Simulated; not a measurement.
# P2Ag6O8, a composed functional: a self-consistent calculation at fixed positions

Program: an electronic-structure code (development build), plane waves with its own PAW datasets. The cell is strained, with displaced atoms. It was generated, and needn't be a real material.

## Input

Lengths are in Å, energies in eV and positions fractional. Keys for the starting density, mixing and convergence are left out.

```yaml
crystal:
  lattice:
    - [6.113968, -0.001658, -0.010998]
    - [-0.001658, 6.060326, 0.019768]
    - [-0.010998, 0.019768, 6.026993]
  atoms:
    - { symbol: P, position: [0.002465, 0.000511, 0.990751] }
    - { symbol: P, position: [0.496466, 0.496797, 0.492465] }
    - { symbol: Ag, position: [0.500621, 0.247163, 0.005189] }
    - { symbol: Ag, position: [0.749405, 0.002702, 0.503923] }
    - { symbol: Ag, position: [0.49561, 0.745993, 0.990693] }
    - { symbol: Ag, position: [0.247152, 0.007703, 0.498957] }
    - { symbol: Ag, position: [0.006407, 0.498153, 0.250734] }
    - { symbol: Ag, position: [0.99455, 0.499529, 0.744689] }
    - { symbol: O, position: [0.344792, 0.347302, 0.339711] }
    - { symbol: O, position: [0.837878, 0.153838, 0.155131] }
    - { symbol: O, position: [0.65866, 0.667045, 0.343188] }
    - { symbol: O, position: [0.150488, 0.840621, 0.154524] }
    - { symbol: O, position: [0.347272, 0.658207, 0.662104] }
    - { symbol: O, position: [0.847947, 0.843526, 0.838364] }
    - { symbol: O, position: [0.661285, 0.344463, 0.656054] }
    - { symbol: O, position: [0.156663, 0.157232, 0.84292] }
kpoints:
  mp_grid: { grid: [3, 3, 3], shift: [0.0, 0.0, 0.5] }
magnetization:
  spin_polarized: false
scf:
  occupations: { method: fermi_dirac }
  lower_state_search: "off"
hamiltonian:
  pseudopotentials: { kind: paw }
  xc:
    exchange: { pbe: { weight: 1.0, kappa: 1.285, mu: 0.2632 } }
    correlation: pbe
basis:
  ecutwfc: 420
```

## Result

- Free energy: -51902.8006 eV per cell, -3243.9250 eV per atom (its zero depends on the PAW datasets)
- Energy extrapolated to zero smearing: -51902.7869 eV per cell
- Valence electrons: 172
- k-points at the start of the run: 14
- Spin: not polarised

Electrons near each atom are the smooth valence density's integral over a sphere (radii in Å: P 1.39, Ag 1.40, O 0.95). The spheres may overlap, only waves up to 11 Å⁻¹ are summed, and the values aren't ionic charges.

| Atom | Electrons |
|---|---|
| P 1 | 7.83 |
| P 2 | 7.55 |
| Ag 3 | 17.93 |
| Ag 4 | 17.95 |
| Ag 5 | 17.93 |
| Ag 6 | 17.91 |
| Ag 7 | 17.92 |
| Ag 8 | 17.93 |
| O 9 | 5.81 |
| O 10 | 5.71 |
| O 11 | 5.71 |
| O 12 | 5.75 |
| O 13 | 5.72 |
| O 14 | 5.78 |
| O 15 | 5.73 |
| O 16 | 5.79 |

Long-wave Fourier components of the smooth valence density, as its integral over the cell times exp(-iG·r), in electrons:

| h k l | d, Å | Re | Im |
|---|---|---|---|
| 1 0 0 | 6.114 | 0.43 | -0.22 |
| 0 1 0 | 6.060 | 0.07 | -0.99 |
| 0 0 1 | 6.027 | -0.47 | 0.97 |
| 1 -1 0 | 4.305 | -12.1 | 0.56 |
| 1 1 0 | 4.303 | -12.2 | 0.45 |
| 1 0 -1 | 4.300 | -11.9 | -0.79 |
| 0 1 1 | 4.287 | -13.7 | 1.33 |
| 1 0 1 | 4.284 | -14.7 | -0.71 |
| 0 1 -1 | 4.260 | -10.7 | 0.43 |
| 1 -1 -1 | 3.515 | -0.15 | -0.22 |
| 1 1 1 | 3.506 | 4.29 | 0.77 |
| 1 1 -1 | 3.498 | -0.84 | -0.17 |
| 1 -1 1 | 3.491 | -0.88 | -0.29 |
| 2 0 0 | 3.057 | 15.1 | 0.02 |

This state isn't known to be the ground state.
